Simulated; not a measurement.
# Ir4Si4Ce2, r2SCAN: a self-consistent calculation at fixed positions

Program: an electronic-structure code (development build), plane waves with its own PAW datasets. The cell is a known structure type with other elements put in, at an estimated volume. It was generated, and needn't be a real material.

## Input

Lengths are in Å, energies in eV and positions fractional. Keys for the starting density, mixing and convergence are left out.

```yaml
crystal:
  lattice:
    - [4.161085, 0.0, 0.0]
    - [0.0, 4.161085, 0.0]
    - [0.0, 0.0, 9.902205]
  atoms:
    - { symbol: Ir, position: [0.0, 0.0, 0.0] }
    - { symbol: Ir, position: [0.5, 0.5, 0.0] }
    - { symbol: Si, position: [0.0, 0.5, 0.86] }
    - { symbol: Si, position: [0.5, 0.0, 0.14] }
    - { symbol: Ce, position: [0.0, 0.5, 0.26] }
    - { symbol: Ce, position: [0.5, 0.0, 0.74] }
    - { symbol: Si, position: [0.0, 0.0, 0.5] }
    - { symbol: Si, position: [0.5, 0.5, 0.5] }
    - { symbol: Ir, position: [0.0, 0.5, 0.63] }
    - { symbol: Ir, position: [0.5, 0.0, 0.37] }
kpoints:
  mp_grid: { grid: [4, 4, 2], shift: [0.5, 0.5, 0.5] }
magnetization:
  spin_polarized: false
scf:
  occupations: { method: fermi_dirac, width: 0.1217 }
  lower_state_search: standard
hamiltonian:
  pseudopotentials: { kind: paw }
  xc: r2scan
basis:
  ecutwfc: 500
```

## Result

- Free energy: -63541.6820 eV per cell, -6354.1682 eV per atom (its zero depends on the PAW datasets)
- Energy extrapolated to zero smearing: -63541.4651 eV per cell
- Valence electrons: 108
- k-points at the start of the run: 3
- Spin: not polarised

Electrons near each atom are the smooth valence density's integral over a sphere (radii in Å: Ir 1.40, Si 1.40, Ce 1.40). The spheres may overlap, only waves up to 11 Å⁻¹ are summed, and the values aren't ionic charges.

| Atom | Electrons |
|---|---|
| Ir 1 | 16.09 |
| Ir 2 | 16.09 |
| Si 3 | 3.98 |
| Si 4 | 3.98 |
| Ce 5 | 9.32 |
| Ce 6 | 9.32 |
| Si 7 | 3.82 |
| Si 8 | 3.82 |
| Ir 9 | 16.47 |
| Ir 10 | 16.47 |

Long-wave Fourier components of the smooth valence density, as its integral over the cell times exp(-iG·r), in electrons:

| h k l | d, Å | Re | Im |
|---|---|---|---|
| 0 0 1 | 9.902 | 6.24 | 0.00 |
| 0 0 2 | 4.951 | 13.8 | 0.00 |
| 0 1 1 | 3.836 | 0.00 | -7.87 |
| 0 1 -1 | 3.836 | 0.00 | 7.87 |
| 1 0 1 | 3.836 | 0.00 | 7.87 |
| 1 0 -1 | 3.836 | 0.00 | -7.87 |
| 0 0 3 | 3.301 | 35.6 | 0.00 |
| 0 1 2 | 3.186 | 0.00 | 17.4 |
| 0 1 -2 | 3.186 | 0.00 | -17.4 |
| 1 0 2 | 3.186 | 0.00 | -17.4 |
| 1 0 -2 | 3.186 | 0.00 | 17.4 |
| 1 1 0 | 2.942 | -8.68 | 0.00 |
| 1 -1 0 | 2.942 | -8.68 | 0.00 |
| 1 1 1 | 2.821 | 29.1 | 0.00 |

This state isn't known to be the ground state.
